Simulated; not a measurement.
# In5Sb5, PBE: a self-consistent calculation at fixed positions

Program: an electronic-structure code (development build), plane waves with its own PAW datasets. The cell is a slab in vacuum. It was generated, and needn't be a real material.

## Input

Lengths are in Å, energies in eV and positions fractional. Keys for the starting density, mixing and convergence are left out.

```yaml
crystal:
  lattice:
    - [4.522252, 0.0, 0.0]
    - [2.072143, -4.06799, 0.0]
    - [0.0, 0.0, 30.014549]
  atoms:
    - { symbol: In, position: [0.128719, 0.137452, 0.048638] }
    - { symbol: In, position: [0.396908, 0.518626, 0.173995] }
    - { symbol: In, position: [0.667781, 0.892882, 0.296143] }
    - { symbol: In, position: [0.97401, 0.314951, 0.412101] }
    - { symbol: In, position: [0.237031, 0.62374, 0.543827] }
    - { symbol: Sb, position: [0.384941, 0.457847, 0.076945] }
    - { symbol: Sb, position: [0.689682, 0.885648, 0.208515] }
    - { symbol: Sb, position: [0.98935, 0.276313, 0.330092] }
    - { symbol: Sb, position: [0.28319, 0.63037, 0.448051] }
    - { symbol: Sb, position: [0.600972, 0.995956, 0.573813] }
kpoints:
  mp_grid: { grid: [5, 5, 1], shift: [0.0, 0.5, 0.0] }
magnetization:
  spin_polarized: false
scf:
  occupations: { method: fermi_dirac }
  lower_state_search: "off"
hamiltonian:
  pseudopotentials: { kind: paw }
  xc: pbe
basis:
  ecutwfc: 420
```

## Result

- Free energy: -60409.1567 eV per cell, -6040.9157 eV per atom (its zero depends on the PAW datasets)
- Energy extrapolated to zero smearing: -60409.0558 eV per cell
- Valence electrons: 140
- k-points at the start of the run: 13
- Spin: not polarised

Electrons near each atom are the smooth valence density's integral over a sphere (radii in Å: In 1.40, Sb 1.40). The spheres may overlap, only waves up to 11 Å⁻¹ are summed, and the values aren't ionic charges.

| Atom | Electrons |
|---|---|
| In 1 | 11.56 |
| In 2 | 11.46 |
| In 3 | 11.55 |
| In 4 | 11.65 |
| In 5 | 11.49 |
| Sb 6 | 13.26 |
| Sb 7 | 13.23 |
| Sb 8 | 13.30 |
| Sb 9 | 13.14 |
| Sb 10 | 13.10 |

Long-wave Fourier components of the smooth valence density, as its integral over the cell times exp(-iG·r), in electrons:

| h k l | d, Å | Re | Im |
|---|---|---|---|
| 0 0 1 | 30.015 | -26.5 | -63.5 |
| 0 0 2 | 15.007 | 17.1 | -15.8 |
| 0 0 3 | 10.005 | -7.14 | -4.31 |
| 0 0 4 | 7.504 | -0.96 | -24.8 |
| 0 0 5 | 6.003 | 9.93 | -2.53 |
| 0 0 6 | 5.002 | -17.7 | -21.3 |
| 0 0 7 | 4.288 | 8.43 | -26.7 |
| 0 1 0 | 4.068 | -6.90 | -0.40 |
| 0 1 1 | 4.031 | -3.39 | -4.82 |
| 0 1 -1 | 4.031 | 3.14 | -15.5 |
| 1 0 0 | 4.030 | -8.04 | -12.5 |
| 1 0 1 | 3.994 | -3.19 | -4.07 |
| 1 0 -1 | 3.994 | -12.8 | -2.83 |
| 0 1 2 | 3.926 | -4.13 | -6.99 |

This state isn't known to be the ground state.
